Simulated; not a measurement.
# Se4Na4Cu4, PBE: a self-consistent calculation at fixed positions

Program: an electronic-structure code (development build), plane waves with its own PAW datasets. The cell is a slab in vacuum. It was generated, and needn't be a real material.

## Input

Lengths are in Å, energies in eV and positions fractional. Keys for the starting density, mixing and convergence are left out.

```yaml
crystal:
  lattice:
    - [4.0383, 0.0, 0.0]
    - [0.041922, 6.794748, 0.0]
    - [0.0, 0.0, 15.776549]
  atoms:
    - { symbol: Se, position: [0.283012, 0.703133, 0.048056] }
    - { symbol: Se, position: [0.28906, 0.783491, 0.301694] }
    - { symbol: Se, position: [0.812803, 0.300359, 0.185943] }
    - { symbol: Se, position: [0.791023, 0.267607, 0.434266] }
    - { symbol: Na, position: [0.214837, 0.140941, 0.056425] }
    - { symbol: Na, position: [0.194726, 0.134193, 0.339246] }
    - { symbol: Na, position: [0.690126, 0.848989, 0.209442] }
    - { symbol: Na, position: [0.754312, 0.84986, 0.475621] }
    - { symbol: Cu, position: [0.215449, 0.512027, 0.204217] }
    - { symbol: Cu, position: [0.260199, 0.509062, 0.448626] }
    - { symbol: Cu, position: [0.741412, 0.51069, 0.069877] }
    - { symbol: Cu, position: [0.632199, 0.516913, 0.320552] }
kpoints:
  mp_grid: { grid: [5, 3, 1], shift: [0.0, 0.5, 0.0] }
magnetization:
  spin_polarized: false
scf:
  occupations: { method: fermi_dirac }
  lower_state_search: "off"
hamiltonian:
  pseudopotentials: { kind: paw }
  xc: pbe
basis:
  ecutwfc: 420
```

## Result

- Free energy: -54325.3960 eV per cell, -4527.1163 eV per atom (its zero depends on the PAW datasets)
- Energy extrapolated to zero smearing: -54325.3568 eV per cell
- Valence electrons: 176
- k-points at the start of the run: 8
- Spin: not polarised

Electrons near each atom are the smooth valence density's integral over a sphere (radii in Å: Se 1.40, Na 1.40, Cu 1.40). The spheres may overlap, only waves up to 11 Å⁻¹ are summed, and the values aren't ionic charges.

| Atom | Electrons |
|---|---|
| Se 1 | 15.00 |
| Se 2 | 15.24 |
| Se 3 | 15.22 |
| Se 4 | 15.08 |
| Na 5 | 8.21 |
| Na 6 | 8.57 |
| Na 7 | 8.61 |
| Na 8 | 8.19 |
| Cu 9 | 18.69 |
| Cu 10 | 18.23 |
| Cu 11 | 18.56 |
| Cu 12 | 18.58 |

Long-wave Fourier components of the smooth valence density, as its integral over the cell times exp(-iG·r), in electrons:

| h k l | d, Å | Re | Im |
|---|---|---|---|
| 0 0 1 | 15.777 | -4.68 | -110 |
| 0 0 2 | 7.888 | 2.92 | 2.56 |
| 0 1 0 | 6.795 | -58.6 | 6.20 |
| 0 1 1 | 6.241 | -0.56 | 46.5 |
| 0 1 -1 | 6.241 | -6.57 | -28.3 |
| 0 0 3 | 5.259 | -0.07 | -32.6 |
| 0 1 2 | 5.148 | 0.51 | 3.27 |
| 0 1 -2 | 5.148 | -3.34 | -8.04 |
| 0 1 3 | 4.159 | -5.66 | 32.2 |
| 0 1 -3 | 4.159 | 18.1 | 0.99 |
| 1 0 0 | 4.038 | -5.34 | -4.57 |
| 0 0 4 | 3.944 | 17.4 | -2.66 |
| 1 0 1 | 3.912 | -0.35 | 2.16 |
| 1 0 -1 | 3.912 | 5.46 | -7.85 |

This state isn't known to be the ground state.
